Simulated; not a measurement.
# Cu4Te4, revPBE with spin-orbit coupling: a self-consistent calculation at fixed positions

Program: an electronic-structure code (development build), plane waves with its own PAW datasets. The cell is strained, with displaced atoms. It was generated, and needn't be a real material.

## Input

Lengths are in Å, energies in eV and positions fractional. Keys for the starting density, mixing and convergence are left out.

```yaml
crystal:
  lattice:
    - [6.314734, 0.03695, -0.076912]
    - [0.023962, 3.994691, 0.082586]
    - [-0.084786, 0.140388, 6.589798]
  atoms:
    - { symbol: Cu, position: [0.127049, 0.7448, 0.449175], spin: 1, spin_axis: [-0.01286, 0.0213, 0.99969] }
    - { symbol: Cu, position: [0.635566, 0.750828, 0.452781], spin: 1, spin_axis: [-0.01286, 0.0213, 0.99969] }
    - { symbol: Cu, position: [0.380687, 0.229563, 0.561085], spin: 1, spin_axis: [-0.01286, 0.0213, 0.99969] }
    - { symbol: Cu, position: [0.883151, 0.246536, 0.54541], spin: 1, spin_axis: [-0.01286, 0.0213, 0.99969] }
    - { symbol: Te, position: [0.117589, 0.287064, 0.206713] }
    - { symbol: Te, position: [0.620001, 0.245562, 0.209329] }
    - { symbol: Te, position: [0.380389, 0.752743, 0.776295] }
    - { symbol: Te, position: [0.8671, 0.735615, 0.771477] }
kpoints:
  mp_grid: { grid: [3, 5, 3], shift: [0.0, 0.0, 0.0] }
magnetization:
  noncollinear: true
  spin_orbit: true
scf:
  occupations: { method: fermi_dirac }
hamiltonian:
  pseudopotentials: { kind: paw_fr }
  xc: revpbe
basis:
  ecutwfc: 420
```

## Result

- Free energy: -54472.3719 eV per cell, -6809.0465 eV per atom (its zero depends on the PAW datasets)
- Energy extrapolated to zero smearing: -54472.3279 eV per cell
- Valence electrons: 140
- k-points at the start of the run: 45
- Spin: spinor wavefunctions, with every site's spin moment under 0.01 μB

Electrons near each atom are the smooth valence density's integral over a sphere (radii in Å: Cu 1.40, Te 1.40). The spheres may overlap, only waves up to 11 Å⁻¹ are summed, and the values aren't ionic charges.

| Atom | Electrons |
|---|---|
| Cu 1 | 18.75 |
| Cu 2 | 18.80 |
| Cu 3 | 18.80 |
| Cu 4 | 18.81 |
| Te 5 | 14.13 |
| Te 6 | 14.14 |
| Te 7 | 14.23 |
| Te 8 | 14.24 |

Long-wave Fourier components of the smooth valence density, as its integral over the cell times exp(-iG·r), in electrons:

| h k l | d, Å | Re | Im |
|---|---|---|---|
| 0 0 1 | 6.584 | -56.1 | 1.53 |
| 1 0 0 | 6.313 | 0.20 | 1.41 |
| 1 0 -1 | 4.616 | -1.76 | 1.21 |
| 1 0 1 | 4.500 | -0.85 | -3.39 |
| 0 1 0 | 3.992 | -1.18 | 0.40 |
| 0 1 1 | 3.479 | -23.7 | -0.41 |
| 1 1 0 | 3.393 | -5.26 | 0.09 |
| 1 -1 0 | 3.355 | -3.38 | 0.48 |
| 0 1 -1 | 3.351 | 18.0 | -4.82 |
| 0 0 2 | 3.292 | 11.6 | -5.43 |
| 2 0 0 | 3.156 | 1.44 | 0.02 |
| 1 -1 -1 | 3.050 | -2.33 | -1.38 |
| 1 1 1 | 3.044 | 4.32 | -0.48 |
| 1 1 -1 | 2.989 | -1.68 | 1.79 |

This state isn't known to be the ground state.
